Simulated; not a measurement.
# ZrRb2Cl6, a composed functional: a self-consistent calculation at fixed positions

Program: an electronic-structure code (development build), plane waves with its own PAW datasets. The cell is a known structure type with other elements put in, at an estimated volume, with no exact symmetry. It was generated, and needn't be a real material.

## Input

Lengths are in Å, energies in eV and positions fractional. Keys for the starting density, mixing and convergence are left out.

```yaml
crystal:
  lattice:
    - [-0.0787374, 5.30739524, 5.27040756]
    - [5.0773132, 0.03778929, 5.15388087]
    - [5.12214371, 5.23569906, -0.00704223]
  atoms:
    - { symbol: Zr, position: [0.996536, 0.979121, 0.016599] }
    - { symbol: Rb, position: [0.266811, 0.248723, 0.227948] }
    - { symbol: Rb, position: [0.76373, 0.756471, 0.723829] }
    - { symbol: Cl, position: [0.764521, 0.212142, 0.239486] }
    - { symbol: Cl, position: [0.276116, 0.72735, 0.236708] }
    - { symbol: Cl, position: [0.232853, 0.773382, 0.769109] }
    - { symbol: Cl, position: [0.746159, 0.248723, 0.766956] }
    - { symbol: Cl, position: [0.239422, 0.233179, 0.770055] }
    - { symbol: Cl, position: [0.792787, 0.763055, 0.205705] }
kpoints:
  mp_grid: { grid: [3, 3, 3], shift: [0.5, 0.5, 0.5] }
magnetization:
  spin_polarized: false
scf:
  occupations: { method: fermi_dirac }
  lower_state_search: "off"
hamiltonian:
  pseudopotentials: { kind: paw }
  xc: { exchange: { slater: 0.49, pbe: 0.51 }, correlation: lyp }
basis:
  ecutwfc: 420
```

## Result

- Free energy: -16850.0947 eV per cell, -1872.2327 eV per atom (its zero depends on the PAW datasets)
- Energy extrapolated to zero smearing: -16850.0947 eV per cell
- Valence electrons: 72
- k-points at the start of the run: 14
- Spin: not polarised

Electrons near each atom are the smooth valence density's integral over a sphere (radii in Å: Zr 1.40, Rb 1.40, Cl 1.28). The spheres may overlap, only waves up to 11 Å⁻¹ are summed, and the values aren't ionic charges.

| Atom | Electrons |
|---|---|
| Zr 1 | 10.23 |
| Rb 2 | 7.41 |
| Rb 3 | 7.40 |
| Cl 4 | 6.25 |
| Cl 5 | 6.16 |
| Cl 6 | 6.26 |
| Cl 7 | 6.17 |
| Cl 8 | 6.18 |
| Cl 9 | 6.33 |

Long-wave Fourier components of the smooth valence density, as the integral over the cell of the density times exp(-iG·r), in electrons:

| h k l | d, Å | Re | Im |
|---|---|---|---|
| 1 0 0 | 6.109 | 11.5 | -0.02 |
| 0 0 1 | 6.000 | 13.9 | -0.74 |
| 1 1 1 | 5.986 | 13.2 | 0.40 |
| 0 1 0 | 5.930 | 12.3 | 1.16 |
| 1 0 1 | 5.252 | 6.99 | -1.05 |
| 1 1 0 | 5.214 | 7.47 | 4.50 |
| 0 1 1 | 5.138 | 7.40 | -0.05 |
| 2 1 1 | 3.739 | 8.82 | 1.96 |
| 1 0 -1 | 3.704 | 8.96 | -1.00 |
| 1 -1 0 | 3.684 | 8.91 | -0.99 |
| 0 1 -1 | 3.662 | 8.50 | 0.37 |
| 1 1 2 | 3.661 | 8.65 | 2.27 |
| 1 2 1 | 3.617 | 8.97 | 1.54 |
| 2 0 1 | 3.189 | 9.04 | -0.61 |

This state isn't known to be the ground state.
